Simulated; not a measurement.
# Ce2, a composed functional +U: a self-consistent calculation at fixed positions

Program: an electronic-structure code (development build), plane waves with its own PAW datasets. The cell is strained, with displaced atoms. It was generated, and needn't be a real material.

## Input

Lengths are in Å, energies in eV and positions fractional. Keys for the starting density, mixing and convergence are left out.

```yaml
crystal:
  lattice:
    - [1.52063759, 2.95213881, -0.00025266]
    - [1.51836168, -2.95096656, -0.0012697]
    - [0.00258121, -0.00088819, -5.15533652]
  atoms:
    - { symbol: Ce, position: [0.10384999, 0.89970291, 0.75202452], spin: 1.0 }
    - { symbol: Ce, position: [0.9087396, 0.11689018, 0.24421616], spin: -1.0 }
kpoints:
  mp_grid: { grid: [7, 7, 4], shift: [0.5, 0.0, 0.0] }
magnetization:
  spin_polarized: true
scf:
  occupations: { method: cold, width: 0.0627 }
hamiltonian:
  pseudopotentials: { kind: paw }
  xc: { exchange: r2scan, correlation: pbe }
  hubbard:
    projectors: all-electron-ortho-atomic
    sites: [{ species: Ce, l: f, u_eff: 3.08 }]
basis:
  ecutwfc: 500
```

## Result

- Free energy: -13175.7578 eV per cell, -6587.8789 eV per atom (its zero depends on the PAW datasets)
- Energy extrapolated to zero smearing: -13175.7581 eV per cell
- Valence electrons: 24
- k-points at the start of the run: 99
- Spin: collinear
- Total spin moment of the cell: about 0.0 μB

Electrons near each atom are the smooth valence density's integral over a sphere (radii in Å: Ce 1.40). The spheres may overlap, only waves up to 11 Å⁻¹ are summed, and the values aren't ionic charges. The spin moments are the program's own, from other spheres that don't overlap.

| Atom | Electrons | Spin moment, μB |
|---|---|---|
| Ce 1 | 9.88 | 0.98 |
| Ce 2 | 9.88 | -0.98 |

Long-wave Fourier components of the smooth valence density, as its integral over the cell times exp(-iG·r), in electrons:

| h k l | d, Å | Re | Im |
|---|---|---|---|
| 0 0 1 | 5.155 | 0.43 | 0.01 |
| 1 -1 0 | 2.952 | 2.47 | 0.03 |
| 1 0 0 | 2.703 | 6.15 | -0.24 |
| 0 1 0 | 2.701 | 5.82 | -0.30 |
| 0 0 2 | 2.578 | -6.67 | -0.16 |
| 1 -1 -1 | 2.562 | -6.23 | 0.00 |
| 1 -1 1 | 2.561 | 6.33 | 0.15 |
| 1 0 1 | 2.394 | 3.30 | -0.09 |
| 0 1 1 | 2.394 | -3.37 | 0.14 |
| 1 0 -1 | 2.393 | -3.05 | 0.16 |
| 0 1 -1 | 2.392 | 3.56 | -0.23 |
| 1 -1 -2 | 1.942 | -0.72 | 0.01 |
| 1 -1 2 | 1.941 | -0.50 | -0.02 |
| 1 0 2 | 1.866 | -1.52 | 0.02 |

This state isn't known to be the ground state. An open f shell has many self-consistent states, and a run often ends in a higher one.
